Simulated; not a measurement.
# PbFeO3, a composed functional: a self-consistent calculation at fixed positions

Program: an electronic-structure code (development build), plane waves with its own PAW datasets. The cell is a known structure type with other elements put in, at an estimated volume. It was generated, and needn't be a real material.

## Input

Lengths are in Å, energies in eV and positions fractional. Keys for the starting density, mixing and convergence are left out.

```yaml
crystal:
  lattice:
    - [3.85234166, 0.0, 0.0]
    - [0.0, 3.85234166, 0.0]
    - [0.0, 0.0, 3.91651017]
  atoms:
    - { symbol: Pb, position: [0.0, 0.0, 0.0], spin: 0.0 }
    - { symbol: Fe, position: [0.5, 0.5, 0.523], spin: 4.0 }
    - { symbol: O, position: [0.5, 0.5, 0.061], spin: 0.0 }
    - { symbol: O, position: [0.5, 0.0, 0.563], spin: 0.0 }
    - { symbol: O, position: [0.0, 0.5, 0.563], spin: 0.0 }
kpoints:
  mp_grid: { grid: [3, 3, 3], shift: [0, 0, 0] }
magnetization:
  spin_polarized: true
scf:
  occupations: { method: fermi_dirac }
hamiltonian:
  pseudopotentials: { kind: paw }
  xc: { preset: r2scan0, exx: 0.357 }
basis:
  ecutwfc: 500
```

## Result

The hybrid ran on the mesh above. Its free energy and density were then corrected to a 5×5×5 mesh, by adding the change that an r2SCAN run showed between the two meshes.

- Free energy: -18102.3855 eV per cell, -3620.4771 eV per atom (its zero depends on the PAW datasets)
- Valence electrons: 48
- k-points at the start of the run: 6
- Spin: collinear
- Total spin moment of the cell: about 4.1 μB

Electrons near each atom are the smooth valence density's integral over a sphere (radii in Å: Pb 1.40, Fe 1.40, O 0.95). The spheres may overlap, only waves up to 11 Å⁻¹ are summed, and the values aren't ionic charges. The spin moments are the program's own, from other spheres that don't overlap.

| Atom | Electrons | Spin moment, μB |
|---|---|---|
| Pb 1 | 11.77 | 0.01 |
| Fe 2 | 16.37 | 3.69 |
| O 3 | 5.74 | 0.00 |
| O 4 | 5.74 | -0.04 |
| O 5 | 5.74 | -0.04 |

Long-wave Fourier components of the smooth valence density, as the integral over the cell of the density times exp(-iG·r), in electrons:

| h k l | d, Å | Re | Im |
|---|---|---|---|
| 0 0 1 | 3.917 | -7.77 | 3.76 |
| 0 1 0 | 3.852 | -8.31 | 0.00 |
| 1 0 0 | 3.852 | -8.31 | 0.00 |
| 0 1 1 | 2.746 | 13.2 | 0.08 |
| 0 1 -1 | 2.746 | 13.2 | -0.08 |
| 1 0 1 | 2.746 | 13.2 | 0.08 |
| 1 0 -1 | 2.746 | 13.2 | -0.08 |
| 1 1 0 | 2.724 | 12.9 | 0.00 |
| 1 -1 0 | 2.724 | 12.9 | 0.00 |
| 1 1 1 | 2.236 | 5.91 | -2.75 |
| 1 1 -1 | 2.236 | 5.91 | 2.75 |
| 1 -1 1 | 2.236 | 5.91 | -2.75 |
| 1 -1 -1 | 2.236 | 5.91 | 2.75 |
| 0 0 2 | 1.958 | 18.2 | -8.57 |

This state isn't known to be the ground state. The atoms' spin moments are those before the correction to the finer mesh. A hybrid can settle in a wrong state on a partly filled d or f shell, so these values are doubtful.
